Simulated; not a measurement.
# CrS2Li, PBE0: a self-consistent calculation at fixed positions

Program: an electronic-structure code (development build), plane waves with its own PAW datasets. The cell is strained, with displaced atoms. It was generated, and needn't be a real material.

## Input

Lengths are in Å, energies in eV and positions fractional. Keys for the starting density, mixing and convergence are left out.

```yaml
crystal:
  lattice:
    - [1.744231, 3.005459, -0.007577]
    - [-1.677607, 2.966994, -0.010371]
    - [0.004867, -0.01805, 5.88056]
  atoms:
    - { symbol: Cr, position: [0.010948, 0.010606, 0.009591], spin: 3.0 }
    - { symbol: S, position: [0.356534, 0.311666, 0.237302], spin: 0.0 }
    - { symbol: S, position: [0.671836, 0.661289, 0.782566], spin: 0.0 }
    - { symbol: Li, position: [0.972483, 0.00214, 0.47872], spin: 0.0 }
kpoints:
  mp_grid: { grid: [6, 6, 3], shift: [0, 0, 0] }
magnetization:
  spin_polarized: true
scf:
  occupations: { method: fermi_dirac }
hamiltonian:
  pseudopotentials: { kind: paw }
  xc: pbe0
basis:
  ecutwfc: 420
```

## Result

- Free energy: -5392.0643 eV per cell, -1348.0161 eV per atom (its zero depends on the PAW datasets)
- Energy extrapolated to zero smearing: -5392.0643 eV per cell
- Valence electrons: 29
- k-points at the start of the run: 56
- Spin: collinear
- Total spin moment of the cell: about 3.0 μB

Electrons near each atom are the smooth valence density's integral over a sphere (radii in Å: Cr 1.40, S 1.32, Li 1.40). The spheres may overlap, only waves up to 11 Å⁻¹ are summed, and the values aren't ionic charges. The spin moments are the program's own, from other spheres that don't overlap.

| Atom | Electrons | Spin moment, μB |
|---|---|---|
| Cr 1 | 13.48 | 2.76 |
| S 2 | 5.56 | -0.04 |
| S 3 | 5.50 | -0.07 |
| Li 4 | 2.92 | 0.00 |

Long-wave Fourier components of the smooth valence density, as the integral over the cell of the density times exp(-iG·r), in electrons:

| h k l | d, Å | Re | Im |
|---|---|---|---|
| 0 0 1 | 5.880 | 11.2 | -1.16 |
| 1 0 0 | 2.998 | 8.20 | -0.06 |
| 1 1 0 | 2.986 | 8.40 | -0.93 |
| 0 0 2 | 2.940 | 5.98 | 0.02 |
| 0 1 0 | 2.940 | 8.67 | -0.85 |
| 1 0 -1 | 2.672 | 10.1 | -0.23 |
| 1 0 1 | 2.669 | 3.06 | -1.05 |
| 1 1 -1 | 2.669 | 2.87 | -0.94 |
| 1 1 1 | 2.656 | 10.0 | -2.41 |
| 0 1 -1 | 2.635 | 10.1 | 0.71 |
| 0 1 1 | 2.625 | 2.84 | -1.39 |
| 1 1 -2 | 2.101 | 8.89 | -0.26 |
| 1 0 -2 | 2.101 | 9.97 | 0.28 |
| 1 0 2 | 2.097 | 8.71 | -0.76 |

This state isn't known to be the ground state. A hybrid can settle in a wrong state on a partly filled d or f shell, so these values are doubtful.
